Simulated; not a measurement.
# AlPt3, a composed functional: a self-consistent calculation at fixed positions

Program: an electronic-structure code (development build), plane waves with its own PAW datasets. The cell is a known structure type with other elements put in, at an estimated volume. It was generated, and needn't be a real material.

## Input

Lengths are in Å, energies in eV and positions fractional. Keys for the starting density, mixing and convergence are left out.

```yaml
crystal:
  lattice:
    - [0.0, 4.364587, 0.0]
    - [4.364587, 0.0, 0.0]
    - [2.182293, 2.182293, -4.228657]
  atoms:
    - { symbol: Al, position: [0.0, 0.0, 0.0] }
    - { symbol: Pt, position: [0.5, 0.5, 0.0] }
    - { symbol: Pt, position: [0.25, 0.75, 0.5] }
    - { symbol: Pt, position: [0.75, 0.25, 0.5] }
kpoints:
  mp_grid: { grid: [3, 3, 3], shift: [0, 0, 0] }
magnetization:
  spin_polarized: false
scf:
  occupations: { method: fermi_dirac }
hamiltonian:
  pseudopotentials: { kind: paw }
  xc:
    exchange: pbe
    correlation: pbe
    exx: { coeff: 0.122, omega: 0.211 }
basis:
  ecutwfc: 420
```

## Result

The hybrid ran on the mesh above. Its free energy and density were then corrected to a 5×5×4 mesh, by adding the change that a PBE run showed between the two meshes.

- Free energy: -38109.6958 eV per cell, -9527.4239 eV per atom (its zero depends on the PAW datasets)
- Valence electrons: 57
- k-points at the start of the run: 6
- Spin: not polarised

Electrons near each atom are the smooth valence density's integral over a sphere (radii in Å: Al 1.40, Pt 1.40). The spheres may overlap, only waves up to 11 Å⁻¹ are summed, and the values aren't ionic charges.

| Atom | Electrons |
|---|---|
| Al 1 | 1.59 |
| Pt 2 | 16.66 |
| Pt 3 | 16.65 |
| Pt 4 | 16.65 |

Long-wave Fourier components of the smooth valence density, as the integral over the cell of the density times exp(-iG·r), in electrons:

| h k l | d, Å | Re | Im |
|---|---|---|---|
| 0 0 1 | 4.229 | -12.6 | 0.00 |
| 0 1 0 | 3.879 | -12.2 | 0.00 |
| 0 1 1 | 3.879 | -12.2 | 0.00 |
| 1 0 1 | 3.879 | -12.2 | 0.00 |
| 1 0 0 | 3.879 | -12.2 | 0.00 |
| 1 1 1 | 3.086 | -10.7 | 0.00 |
| 1 -1 0 | 3.086 | -10.7 | 0.00 |
| 1 1 0 | 2.493 | 26.6 | 0.00 |
| 1 -1 1 | 2.493 | 26.6 | 0.00 |
| 1 -1 -1 | 2.493 | 26.6 | 0.00 |
| 1 1 2 | 2.493 | 26.6 | 0.00 |
| 0 1 -1 | 2.368 | -8.34 | 0.00 |
| 1 0 2 | 2.368 | -8.34 | 0.00 |
| 1 0 -1 | 2.368 | -8.34 | 0.00 |

This state isn't known to be the ground state.
